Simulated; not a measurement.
# Ag2HgIn, PBE: a self-consistent calculation at fixed positions

Program: an electronic-structure code (development build), plane waves with its own PAW datasets. The cell is a known structure type with other elements put in, then strained and with its atoms displaced. It was generated, and needn't be a real material.

## Input

Lengths are in Å, energies in eV and positions fractional. Keys for the starting density, mixing and convergence are left out.

```yaml
crystal:
  lattice:
    - [0.05791, 3.381738, 3.396361]
    - [3.516052, 0.005434, 3.448837]
    - [3.451028, 3.36919, 0.070459]
  atoms:
    - { symbol: Ag, position: [0.308094, 0.259074, 0.210572] }
    - { symbol: Ag, position: [0.769331, 0.768912, 0.722549] }
    - { symbol: Hg, position: [0.932508, 0.018578, 0.960344] }
    - { symbol: In, position: [0.519588, 0.491772, 0.497647] }
kpoints:
  mp_grid: { grid: [5, 5, 5], shift: [0.5, 0.0, 0.0] }
magnetization:
  spin_polarized: false
scf:
  occupations: { method: fermi_dirac }
  lower_state_search: "off"
hamiltonian:
  pseudopotentials: { kind: paw }
  xc: pbe
basis:
  ecutwfc: 420
```

## Result

- Free energy: -34591.3969 eV per cell, -8647.8492 eV per atom (its zero depends on the PAW datasets)
- Energy extrapolated to zero smearing: -34591.3762 eV per cell
- Valence electrons: 71
- k-points at the start of the run: 63
- Spin: not polarised

Electrons near each atom are the smooth valence density's integral over a sphere (radii in Å: Ag 1.40, Hg 1.40, In 1.40). The spheres may overlap, only waves up to 11 Å⁻¹ are summed, and the values aren't ionic charges.

| Atom | Electrons |
|---|---|
| Ag 1 | 18.17 |
| Ag 2 | 18.09 |
| Hg 3 | 18.75 |
| In 4 | 11.48 |

Long-wave Fourier components of the smooth valence density, as its integral over the cell times exp(-iG·r), in electrons:

| h k l | d, Å | Re | Im |
|---|---|---|---|
| 1 1 1 | 3.982 | 5.12 | 8.29 |
| 0 1 0 | 3.973 | 6.64 | -2.31 |
| 1 0 0 | 3.894 | 1.03 | 8.11 |
| 0 0 1 | 3.874 | 6.39 | 3.75 |
| 0 1 1 | 3.453 | -5.22 | -0.98 |
| 1 1 0 | 3.386 | -4.40 | 12.4 |
| 1 0 1 | 3.373 | -8.25 | 8.54 |
| 1 2 1 | 2.462 | 36.3 | -0.09 |
| 1 -1 0 | 2.415 | 34.9 | 0.92 |
| 1 1 2 | 2.410 | 33.7 | 8.82 |
| 2 1 1 | 2.396 | 30.4 | -0.09 |
| 0 1 -1 | 2.383 | 34.8 | -9.37 |
| 1 0 -1 | 2.375 | 33.7 | -7.98 |
| 0 2 1 | 2.095 | 1.50 | -0.54 |

This state isn't known to be the ground state.
